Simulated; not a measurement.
# Ba2CuWO6, PBE: a self-consistent calculation at fixed positions

Program: an electronic-structure code (development build), plane waves with its own PAW datasets. The cell matches entry 1521256 of the Crystallography Open Database, at 1.018 times its volume per atom.

## Input

Lengths are in Å, energies in eV and positions fractional. Keys for the starting density, mixing and convergence are left out.

```yaml
crystal:
  lattice:
    - [0.0, 5.59792, 0.0]
    - [5.59792, 0.0, 0.0]
    - [2.79896, 2.79896, -4.344319]
  atoms:
    - { symbol: Ba, position: [0.75, 0.25, 0.5] }
    - { symbol: Ba, position: [0.25, 0.75, 0.5] }
    - { symbol: Cu, position: [0.0, 0.0, 0.0] }
    - { symbol: W, position: [0.5, 0.5, 0.0] }
    - { symbol: O, position: [0.238, 0.272, 0.0] }
    - { symbol: O, position: [0.272, 0.762, 0.0] }
    - { symbol: O, position: [0.762, 0.728, 0.0] }
    - { symbol: O, position: [0.728, 0.238, 0.0] }
    - { symbol: O, position: [0.28, 0.28, 0.44] }
    - { symbol: O, position: [0.72, 0.72, 0.56] }
kpoints:
  mp_grid: { grid: [4, 4, 4], shift: [0.0, 0.0, 0.5] }
magnetization:
  spin_polarized: false
scf:
  occupations: { method: fermi_dirac }
  lower_state_search: "off"
hamiltonian:
  pseudopotentials: { kind: paw }
  xc: pbe
basis:
  ecutwfc: 420
```

## Result

- Free energy: -32321.1327 eV per cell, -3232.1133 eV per atom (its zero depends on the PAW datasets)
- Energy extrapolated to zero smearing: -32321.0724 eV per cell
- Valence electrons: 89
- k-points at the start of the run: 12
- Spin: not polarised

Electrons near each atom are the smooth valence density's integral over a sphere (radii in Å: Ba 1.40, Cu 1.40, W 1.40, O 0.95). The spheres may overlap, only waves up to 11 Å⁻¹ are summed, and the values aren't ionic charges.

| Atom | Electrons |
|---|---|
| Ba 1 | 7.40 |
| Ba 2 | 7.40 |
| Cu 3 | 18.68 |
| W 4 | 13.42 |
| O 5 | 5.71 |
| O 6 | 5.71 |
| O 7 | 5.71 |
| O 8 | 5.71 |
| O 9 | 5.73 |
| O 10 | 5.73 |

Long-wave Fourier components of the smooth valence density, as its integral over the cell times exp(-iG·r), in electrons:

| h k l | d, Å | Re | Im |
|---|---|---|---|
| 0 1 0 | 4.706 | 3.80 | 0.00 |
| 0 1 1 | 4.706 | 3.80 | 0.00 |
| 1 0 0 | 4.706 | 3.80 | 0.00 |
| 1 0 1 | 4.706 | 3.80 | 0.00 |
| 0 0 1 | 4.344 | 26.0 | 0.00 |
| 1 1 1 | 3.958 | 24.8 | 0.00 |
| 1 -1 0 | 3.958 | 24.8 | 0.00 |
| 1 1 0 | 2.926 | 19.3 | 0.00 |
| 1 1 2 | 2.926 | 19.3 | 0.00 |
| 1 -1 1 | 2.926 | 19.3 | 0.00 |
| 1 -1 -1 | 2.926 | 19.3 | 0.00 |
| 0 2 1 | 2.799 | 18.5 | 0.00 |
| 2 0 1 | 2.799 | 18.5 | 0.00 |
| 0 1 2 | 2.572 | 11.3 | 0.00 |

This state isn't known to be the ground state.
